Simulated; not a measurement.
# Zr2Zn4, r2SCAN: a self-consistent calculation at fixed positions

Program: an electronic-structure code (development build), plane waves with its own PAW datasets. The cell is a known structure type with other elements put in, at an estimated volume, with no exact symmetry. It was generated, and needn't be a real material.

## Input

Lengths are in Å, energies in eV and positions fractional. Keys for the starting density, mixing and convergence are left out.

```yaml
crystal:
  lattice:
    - [-0.06808348, 3.70097484, 3.62340528]
    - [3.74700547, -0.04862432, 3.60394712]
    - [3.69171971, 3.62623192, 0.00666044]
  atoms:
    - { symbol: Zr, position: [0.055557, 0.001597, 0.980362] }
    - { symbol: Zr, position: [0.314164, 0.132483, 0.244058] }
    - { symbol: Zn, position: [0.590802, 0.594602, 0.688564] }
    - { symbol: Zn, position: [0.185155, 0.609642, 0.565076] }
    - { symbol: Zn, position: [0.597486, 0.588286, 0.221576] }
    - { symbol: Zn, position: [0.617762, 0.145916, 0.640219] }
kpoints:
  mp_grid: { grid: [4, 4, 4], shift: [0.5, 0.0, 0.5] }
magnetization:
  spin_polarized: false
scf:
  occupations: { method: fermi_dirac }
  lower_state_search: "off"
hamiltonian:
  pseudopotentials: { kind: paw }
  xc: r2scan
basis:
  ecutwfc: 500
```

## Result

- Free energy: -21691.4227 eV per cell, -3615.2371 eV per atom (its zero depends on the PAW datasets)
- Energy extrapolated to zero smearing: -21691.3436 eV per cell
- Valence electrons: 72
- k-points at the start of the run: 32
- Spin: not polarised

Electrons near each atom are the smooth valence density's integral over a sphere (radii in Å: Zr 1.40, Zn 1.40). The spheres may overlap, only waves up to 11 Å⁻¹ are summed, and the values aren't ionic charges.

| Atom | Electrons |
|---|---|
| Zr 1 | 10.02 |
| Zr 2 | 10.23 |
| Zn 3 | 11.57 |
| Zn 4 | 11.95 |
| Zn 5 | 12.01 |
| Zn 6 | 11.69 |

Long-wave Fourier components of the smooth valence density, as the integral over the cell of the density times exp(-iG·r), in electrons:

| h k l | d, Å | Re | Im |
|---|---|---|---|
| 1 0 0 | 4.313 | -15.5 | -1.78 |
| 0 1 0 | 4.282 | -4.48 | 3.08 |
| 1 1 1 | 4.211 | -10.8 | -5.96 |
| 0 0 1 | 4.200 | -8.94 | 3.85 |
| 0 1 1 | 3.752 | 10.0 | -4.07 |
| 1 0 1 | 3.686 | 2.00 | 0.30 |
| 1 1 0 | 3.610 | 10.7 | -3.82 |
| 1 -1 0 | 2.674 | 7.74 | -4.40 |
| 1 0 -1 | 2.606 | 11.6 | 1.11 |
| 1 2 1 | 2.597 | 7.16 | 5.66 |
| 2 1 1 | 2.588 | 9.22 | -3.64 |
| 1 1 2 | 2.587 | 11.0 | 11.4 |
| 0 1 -1 | 2.570 | 9.31 | -0.87 |
| 1 -1 -1 | 2.275 | 16.8 | 5.66 |

This state isn't known to be the ground state.
